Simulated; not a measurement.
# ErIn5Co, PBE: a self-consistent calculation at fixed positions

Program: an electronic-structure code (development build), plane waves with its own PAW datasets. The cell is a known structure type with other elements put in, at an estimated volume. It was generated, and needn't be a real material.

## Input

Lengths are in Å, energies in eV and positions fractional. Keys for the starting density, mixing and convergence are left out.

```yaml
crystal:
  lattice:
    - [4.627813, 0.0, 0.0]
    - [0.0, 4.627813, 0.0]
    - [0.0, 0.0, 7.545192]
  atoms:
    - { symbol: Er, position: [0.0, 0.0, 0.0] }
    - { symbol: In, position: [0.5, 0.5, 0.0] }
    - { symbol: In, position: [0.5, 0.0, 0.30469] }
    - { symbol: In, position: [0.0, 0.5, 0.30469] }
    - { symbol: In, position: [0.5, 0.0, 0.69531] }
    - { symbol: In, position: [0.0, 0.5, 0.69531] }
    - { symbol: Co, position: [0.0, 0.0, 0.5] }
kpoints:
  mp_grid: { grid: [4, 4, 3], shift: [0.5, 0.5, 0.5] }
magnetization:
  spin_polarized: false
scf:
  occupations: { method: fermi_dirac, width: 0.0512 }
  lower_state_search: "off"
hamiltonian:
  pseudopotentials: { kind: paw }
  xc: pbe
basis:
  ecutwfc: 420
```

## Result

- Free energy: -45203.0384 eV per cell, -6457.5769 eV per atom (its zero depends on the PAW datasets)
- Energy extrapolated to zero smearing: -45202.9140 eV per cell
- Valence electrons: 104
- k-points at the start of the run: 6
- Spin: not polarised

Electrons near each atom are the smooth valence density's integral over a sphere (radii in Å: Er 1.40, In 1.40, Co 1.39). The spheres may overlap, only waves up to 11 Å⁻¹ are summed, and the values aren't ionic charges.

| Atom | Electrons |
|---|---|
| Er 1 | 20.04 |
| In 2 | 11.50 |
| In 3 | 11.49 |
| In 4 | 11.49 |
| In 5 | 11.49 |
| In 6 | 11.49 |
| Co 7 | 16.57 |

Long-wave Fourier components of the smooth valence density, as its integral over the cell times exp(-iG·r), in electrons:

| h k l | d, Å | Re | Im |
|---|---|---|---|
| 0 0 1 | 7.545 | 0.06 | 0.00 |
| 0 1 0 | 4.628 | 22.9 | 0.00 |
| 1 0 0 | 4.628 | 22.9 | 0.00 |
| 0 1 1 | 3.945 | -6.63 | 0.00 |
| 0 1 -1 | 3.945 | -6.63 | 0.00 |
| 1 0 1 | 3.945 | -6.63 | 0.00 |
| 1 0 -1 | 3.945 | -6.63 | 0.00 |
| 0 0 2 | 3.773 | 11.8 | 0.00 |
| 1 1 0 | 3.272 | 4.08 | 0.00 |
| 1 -1 0 | 3.272 | 4.08 | 0.00 |
| 1 1 1 | 3.002 | 19.6 | 0.00 |
| 1 1 -1 | 3.002 | 19.6 | 0.00 |
| 1 -1 1 | 3.002 | 19.6 | 0.00 |
| 1 -1 -1 | 3.002 | 19.6 | 0.00 |

This state isn't known to be the ground state.
